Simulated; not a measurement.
# HEr3In, a composed functional: a self-consistent calculation at fixed positions

Program: an electronic-structure code (development build), plane waves with its own PAW datasets. The cell is a known structure type with other elements put in, at an estimated volume. It was generated, and needn't be a real material.

## Input

Lengths are in Å, energies in eV and positions fractional. Keys for the starting density, mixing and convergence are left out.

```yaml
crystal:
  lattice:
    - [4.71975114, 0.0, 0.0]
    - [0.0, 4.71975114, 0.0]
    - [0.0, 0.0, 4.71975114]
  atoms:
    - { symbol: H, position: [0.5, 0.5, 0.5] }
    - { symbol: Er, position: [0.5, 0.5, 0.0] }
    - { symbol: Er, position: [0.0, 0.5, 0.5] }
    - { symbol: Er, position: [0.5, 0.0, 0.5] }
    - { symbol: In, position: [0.0, 0.0, 0.0] }
kpoints:
  mp_grid: { grid: [4, 4, 4], shift: [0.5, 0.5, 0.5] }
magnetization:
  spin_polarized: false
scf:
  occupations: { method: fermi_dirac, width: 0.1237 }
  lower_state_search: standard
hamiltonian:
  pseudopotentials: { kind: paw }
  xc: { exchange: r2scan, correlation: pbe }
basis:
  ecutwfc: 500
```

## Result

- Free energy: -41913.8071 eV per cell, -8382.7614 eV per atom (its zero depends on the PAW datasets)
- Energy extrapolated to zero smearing: -41913.1437 eV per cell
- Valence electrons: 80
- k-points at the start of the run: 32 (the crystal's symmetry wasn't imposed)
- Spin: not polarised

Electrons near each atom are the smooth valence density's integral over a sphere (radii in Å: H 0.66, Er 1.40, In 1.40). The spheres may overlap, only waves up to 11 Å⁻¹ are summed, and the values aren't ionic charges.

| Atom | Electrons |
|---|---|
| H 1 | 0.69 |
| Er 2 | 20.06 |
| Er 3 | 20.06 |
| Er 4 | 20.06 |
| In 5 | 11.59 |

Long-wave Fourier components of the smooth valence density, as its integral over the cell times exp(-iG·r), in electrons:

| h k l | d, Å | Re | Im |
|---|---|---|---|
| 0 0 1 | 4.720 | -8.58 | 0.00 |
| 0 1 0 | 4.720 | -8.58 | 0.00 |
| 1 0 0 | 4.720 | -8.58 | 0.00 |
| 0 1 1 | 3.337 | -6.44 | 0.00 |
| 0 1 -1 | 3.337 | -6.44 | 0.00 |
| 1 0 1 | 3.337 | -6.44 | 0.00 |
| 1 0 -1 | 3.337 | -6.44 | 0.00 |
| 1 1 0 | 3.337 | -6.44 | 0.00 |
| 1 -1 0 | 3.337 | -6.44 | 0.00 |
| 1 1 1 | 2.725 | 47.0 | 0.00 |
| 1 1 -1 | 2.725 | 47.0 | 0.00 |
| 1 -1 1 | 2.725 | 47.0 | 0.00 |
| 1 -1 -1 | 2.725 | 47.0 | 0.00 |
| 0 0 2 | 2.360 | 42.9 | 0.00 |

This state isn't known to be the ground state.
